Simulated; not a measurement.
# Ru6Be2Zn6Nb2, PBE +U: a self-consistent calculation at fixed positions

Program: an electronic-structure code (development build), plane waves with its own PAW datasets. The cell is a stack of two films. It was generated, and needn't be a real material.

## Input

Lengths are in Å, energies in eV and positions fractional. Keys for the starting density, mixing and convergence are left out.

```yaml
crystal:
  lattice:
    - [3.728253, 0.008647, 0.032141]
    - [-0.008647, -3.730001, 0.001194]
    - [0.132705, -0.004931, 15.516556]
  atoms:
    - { symbol: Ru, position: [0.663216, 0.34896, 0.056749] }
    - { symbol: Ru, position: [0.657432, 0.366515, 0.267084] }
    - { symbol: Ru, position: [0.170905, 0.862993, 0.054465] }
    - { symbol: Ru, position: [0.183887, 0.851972, 0.267867] }
    - { symbol: Ru, position: [0.67337, 0.85532, 0.162206] }
    - { symbol: Ru, position: [0.674131, 0.842526, 0.37455] }
    - { symbol: Be, position: [0.160479, 0.347698, 0.156907] }
    - { symbol: Be, position: [0.173083, 0.370743, 0.377256] }
    - { symbol: Zn, position: [0.981274, 0.145858, 0.634715] }
    - { symbol: Zn, position: [0.942984, 0.160707, 0.906306] }
    - { symbol: Zn, position: [0.934354, 0.640702, 0.501944] }
    - { symbol: Zn, position: [0.947005, 0.661073, 0.772203] }
    - { symbol: Zn, position: [0.461015, 0.136823, 0.500361] }
    - { symbol: Zn, position: [0.452, 0.132257, 0.775913] }
    - { symbol: Nb, position: [0.449392, 0.647405, 0.638897] }
    - { symbol: Nb, position: [0.457539, 0.648064, 0.909777] }
kpoints:
  mp_grid: { grid: [5, 5, 2], shift: [0.5, 0.0, 0.0] }
magnetization:
  spin_polarized: false
scf:
  occupations: { method: fermi_dirac }
  lower_state_search: "off"
hamiltonian:
  pseudopotentials: { kind: paw }
  xc: pbe
  hubbard:
    projectors: all-electron-ortho-atomic
    sites:
      - { species: Nb, l: d, u_eff: 1.77 }
      - { species: Ru, l: d, u_eff: 0.91 }
basis:
  ecutwfc: 420
```

## Result

- Free energy: -64463.0819 eV per cell, -4028.9426 eV per atom (its zero depends on the PAW datasets)
- Energy extrapolated to zero smearing: -64462.8796 eV per cell
- Valence electrons: 198
- k-points at the start of the run: 26
- Spin: not polarised

Electrons near each atom are the smooth valence density's integral over a sphere (radii in Å: Ru 1.40, Be 1.31, Zn 1.40, Nb 1.40). The spheres may overlap, only waves up to 11 Å⁻¹ are summed, and the values aren't ionic charges.

| Atom | Electrons |
|---|---|
| Ru 1 | 15.53 |
| Ru 2 | 15.72 |
| Ru 3 | 15.51 |
| Ru 4 | 15.71 |
| Ru 5 | 15.90 |
| Ru 6 | 15.57 |
| Be 7 | 2.43 |
| Be 8 | 2.12 |
| Zn 9 | 11.64 |
| Zn 10 | 11.71 |
| Zn 11 | 11.68 |
| Zn 12 | 11.54 |
| Zn 13 | 11.63 |
| Zn 14 | 11.54 |
| Nb 15 | 11.38 |
| Nb 16 | 11.43 |

Eigenvalues of the Hubbard occupation matrices (for one spin):

- Ru 1 4d: 0.71 0.72 0.73 0.75 0.81
- Ru 2 4d: 0.70 0.71 0.73 0.77 0.82
- Ru 3 4d: 0.71 0.71 0.73 0.75 0.81
- Ru 4 4d: 0.70 0.71 0.73 0.76 0.83
- Ru 5 4d: 0.69 0.73 0.74 0.75 0.75
- Ru 6 4d: 0.74 0.75 0.77 0.78 0.81
- Nb 15 4d: 0.46 0.48 0.53 0.57 0.67
- Nb 16 4d: 0.41 0.45 0.45 0.55 0.64

Long-wave Fourier components of the smooth valence density, as its integral over the cell times exp(-iG·r), in electrons:

| h k l | d, Å | Re | Im |
|---|---|---|---|
| 0 0 1 | 15.515 | 7.34 | -13.9 |
| 0 0 2 | 7.757 | -6.65 | -6.16 |
| 0 0 3 | 5.172 | 1.96 | 3.54 |
| 0 0 4 | 3.879 | 9.87 | -15.6 |
| 0 1 0 | 3.730 | 14.3 | 16.3 |
| 1 0 0 | 3.728 | -10.2 | 18.8 |
| 1 0 1 | 3.639 | 14.1 | 9.27 |
| 0 1 1 | 3.627 | 13.4 | -10.0 |
| 0 1 -1 | 3.626 | -13.9 | 3.79 |
| 1 0 -1 | 3.611 | -13.2 | -12.4 |
| 1 0 2 | 3.383 | 0.15 | -3.43 |
| 0 1 2 | 3.362 | -3.97 | -6.27 |
| 0 1 -2 | 3.361 | -0.66 | -5.48 |
| 1 0 -2 | 3.338 | 6.09 | -0.23 |

This state isn't known to be the ground state.
